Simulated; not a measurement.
# Cu8Fe2Cl6, a composed functional +U: a self-consistent calculation at fixed positions

Program: an electronic-structure code (development build), plane waves with its own PAW datasets. The cell is a known structure type with other elements put in, at an estimated volume. It was generated, and needn't be a real material.

## Input

Lengths are in Å, energies in eV and positions fractional. Keys for the starting density, mixing and convergence are left out.

```yaml
crystal:
  lattice:
    - [4.027275, 0.0, 0.0]
    - [2.013637, -6.878687, 0.0]
    - [0.0, 0.0, -10.293744]
  atoms:
    - { symbol: Cu, position: [0.1076, 0.7848, 0.4691] }
    - { symbol: Cu, position: [0.8924, 0.2152, 0.9691] }
    - { symbol: Cu, position: [0.8924, 0.2152, 0.5309] }
    - { symbol: Cu, position: [0.1076, 0.7848, 0.0309] }
    - { symbol: Fe, position: [0.2456, 0.5088, 0.75] }
    - { symbol: Fe, position: [0.7544, 0.4912, 0.25] }
    - { symbol: Cl, position: [0.0684, 0.8632, 0.25] }
    - { symbol: Cl, position: [0.9316, 0.1368, 0.75] }
    - { symbol: Cl, position: [0.6492, 0.7016, 0.5536] }
    - { symbol: Cl, position: [0.3508, 0.2984, 0.0536] }
    - { symbol: Cl, position: [0.3508, 0.2984, 0.4464] }
    - { symbol: Cl, position: [0.6492, 0.7016, 0.9464] }
    - { symbol: Cu, position: [0.4977, 0.0046, 0.6268] }
    - { symbol: Cu, position: [0.5023, 0.9954, 0.1268] }
    - { symbol: Cu, position: [0.5023, 0.9954, 0.3732] }
    - { symbol: Cu, position: [0.4977, 0.0046, 0.8732] }
kpoints:
  mp_grid: { grid: [5, 3, 2], shift: [0.0, 0.0, 0.5] }
magnetization:
  spin_polarized: false
scf:
  occupations: { method: fermi_dirac }
  lower_state_search: "off"
hamiltonian:
  pseudopotentials: { kind: paw }
  xc: { exchange: { pbe: 0.29, b88: 0.71 }, correlation: pbe }
  hubbard:
    projectors: all-electron-ortho-atomic
    sites:
      - { species: Cu, l: d, u_eff: 3.9 }
      - { species: Fe, l: d, u_eff: 6.87 }
basis:
  ecutwfc: 420
```

## Result

- Free energy: -68493.9509 eV per cell, -4280.8719 eV per atom (its zero depends on the PAW datasets)
- Energy extrapolated to zero smearing: -68493.7904 eV per cell
- Valence electrons: 226
- k-points at the start of the run: 8
- Spin: not polarised

Electrons near each atom are the smooth valence density's integral over a sphere (radii in Å: Cu 1.40, Fe 1.40, Cl 1.28). The spheres may overlap, only waves up to 11 Å⁻¹ are summed, and the values aren't ionic charges.

| Atom | Electrons |
|---|---|
| Cu 1 | 18.63 |
| Cu 2 | 18.63 |
| Cu 3 | 18.63 |
| Cu 4 | 18.63 |
| Fe 5 | 15.00 |
| Fe 6 | 15.00 |
| Cl 7 | 6.29 |
| Cl 8 | 6.29 |
| Cl 9 | 6.33 |
| Cl 10 | 6.33 |
| Cl 11 | 6.33 |
| Cl 12 | 6.33 |
| Cu 13 | 18.60 |
| Cu 14 | 18.60 |
| Cu 15 | 18.60 |
| Cu 16 | 18.60 |

Eigenvalues of the Hubbard occupation matrices (for one spin):

- Cu 1 3d: 0.98 0.98 0.99 0.99 0.99
- Cu 2 3d: 0.98 0.98 0.99 0.99 0.99
- Cu 3 3d: 0.98 0.98 0.99 0.99 0.99
- Cu 4 3d: 0.98 0.98 0.99 0.99 0.99
- Fe 5 3d: 0.01 0.75 0.95 0.96 0.98
- Fe 6 3d: 0.01 0.75 0.95 0.96 0.98
- Cu 13 3d: 0.98 0.99 0.99 0.99 0.99
- Cu 14 3d: 0.98 0.99 0.99 0.99 0.99
- Cu 15 3d: 0.98 0.99 0.99 0.99 0.99
- Cu 16 3d: 0.98 0.99 0.99 0.99 0.99

Long-wave Fourier components of the smooth valence density, as its integral over the cell times exp(-iG·r), in electrons:

| h k l | d, Å | Re | Im |
|---|---|---|---|
| 0 1 0 | 6.879 | 58.1 | 0.00 |
| 0 1 1 | 5.719 | 14.4 | 0.00 |
| 0 1 -1 | 5.719 | -14.4 | 0.00 |
| 0 0 2 | 5.147 | 39.9 | 0.00 |
| 0 1 2 | 4.121 | 27.4 | 0.00 |
| 0 1 -2 | 4.121 | 27.4 | 0.00 |
| 1 0 0 | 3.865 | -15.9 | 0.00 |
| 1 1 0 | 3.865 | -15.9 | 0.00 |
| 1 0 1 | 3.618 | 10.3 | 0.00 |
| 1 0 -1 | 3.618 | -10.3 | 0.00 |
| 1 1 1 | 3.618 | -10.3 | 0.00 |
| 1 1 -1 | 3.618 | 10.3 | 0.00 |
| 0 2 0 | 3.439 | 15.4 | 0.00 |
| 0 2 1 | 3.262 | 20.5 | 0.00 |

A later search on this cell and these settings reached a state 63 meV per atom lower, so the state above isn't the ground state.
